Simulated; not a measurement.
# Ge2Zn2Be4, a composed functional: a self-consistent calculation at fixed positions

Program: an electronic-structure code (development build), plane waves with its own PAW datasets. The cell is a known structure type with other elements put in, at an estimated volume. It was generated, and needn't be a real material.

## Input

Lengths are in Å, energies in eV and positions fractional. Keys for the starting density, mixing and convergence are left out.

```yaml
crystal:
  lattice:
    - [3.9661, 3.201374, 0.0]
    - [3.9661, -3.201374, 0.0]
    - [0.0, 0.0, -4.746272]
  atoms:
    - { symbol: Ge, position: [0.76858, 0.23142, 0.75] }
    - { symbol: Ge, position: [0.23142, 0.76858, 0.25] }
    - { symbol: Zn, position: [0.5, 0.5, 0.0] }
    - { symbol: Zn, position: [0.5, 0.5, 0.5] }
    - { symbol: Be, position: [0.31534, 0.03424, 0.75] }
    - { symbol: Be, position: [0.68466, 0.96576, 0.25] }
    - { symbol: Be, position: [0.03424, 0.31534, 0.25] }
    - { symbol: Be, position: [0.96576, 0.68466, 0.75] }
kpoints:
  mp_grid: { grid: [2, 2, 2], shift: [0, 0, 0] }
magnetization:
  spin_polarized: false
scf:
  occupations: { method: fermi_dirac, width: 0.0563 }
hamiltonian:
  pseudopotentials: { kind: paw }
  xc:
    exchange: pbe
    correlation: pbe
    exx: { coeff: 0.353, omega: 0.285 }
basis:
  ecutwfc: 420
```

## Result

The hybrid ran on the mesh above. Its free energy and density were then corrected to a 4×4×4 mesh, by adding the change that a PBE run showed between the two meshes.

- Free energy: -15592.9577 eV per cell, -1949.1197 eV per atom (its zero depends on the PAW datasets)
- Valence electrons: 60
- k-points at the start of the run: 6
- Spin: not polarised

Electrons near each atom are the smooth valence density's integral over a sphere (radii in Å: Ge 1.40, Zn 1.40, Be 1.31). The spheres may overlap, only waves up to 11 Å⁻¹ are summed, and the values aren't ionic charges.

| Atom | Electrons |
|---|---|
| Ge 1 | 13.43 |
| Ge 2 | 13.43 |
| Zn 3 | 12.05 |
| Zn 4 | 12.05 |
| Be 5 | 1.30 |
| Be 6 | 1.30 |
| Be 7 | 1.30 |
| Be 8 | 1.30 |

Long-wave Fourier components of the smooth valence density, as its integral over the cell times exp(-iG·r), in electrons:

| h k l | d, Å | Re | Im |
|---|---|---|---|
| 0 1 0 | 4.982 | -16.5 | 0.00 |
| 1 0 0 | 4.982 | -16.5 | 0.00 |
| 1 1 0 | 3.966 | 39.3 | 0.00 |
| 0 1 1 | 3.437 | 19.8 | 0.00 |
| 0 1 -1 | 3.437 | -19.8 | 0.00 |
| 1 0 1 | 3.437 | -19.8 | 0.00 |
| 1 0 -1 | 3.437 | 19.8 | 0.00 |
| 1 -1 0 | 3.201 | -2.43 | 0.00 |
| 1 -1 1 | 2.654 | -3.11 | 0.00 |
| 1 -1 -1 | 2.654 | 3.11 | 0.00 |
| 0 2 0 | 2.491 | -1.58 | 0.00 |
| 2 0 0 | 2.491 | -1.58 | 0.00 |
| 1 2 0 | 2.444 | -13.3 | 0.00 |
| 2 1 0 | 2.444 | -13.3 | 0.00 |

This state isn't known to be the ground state.
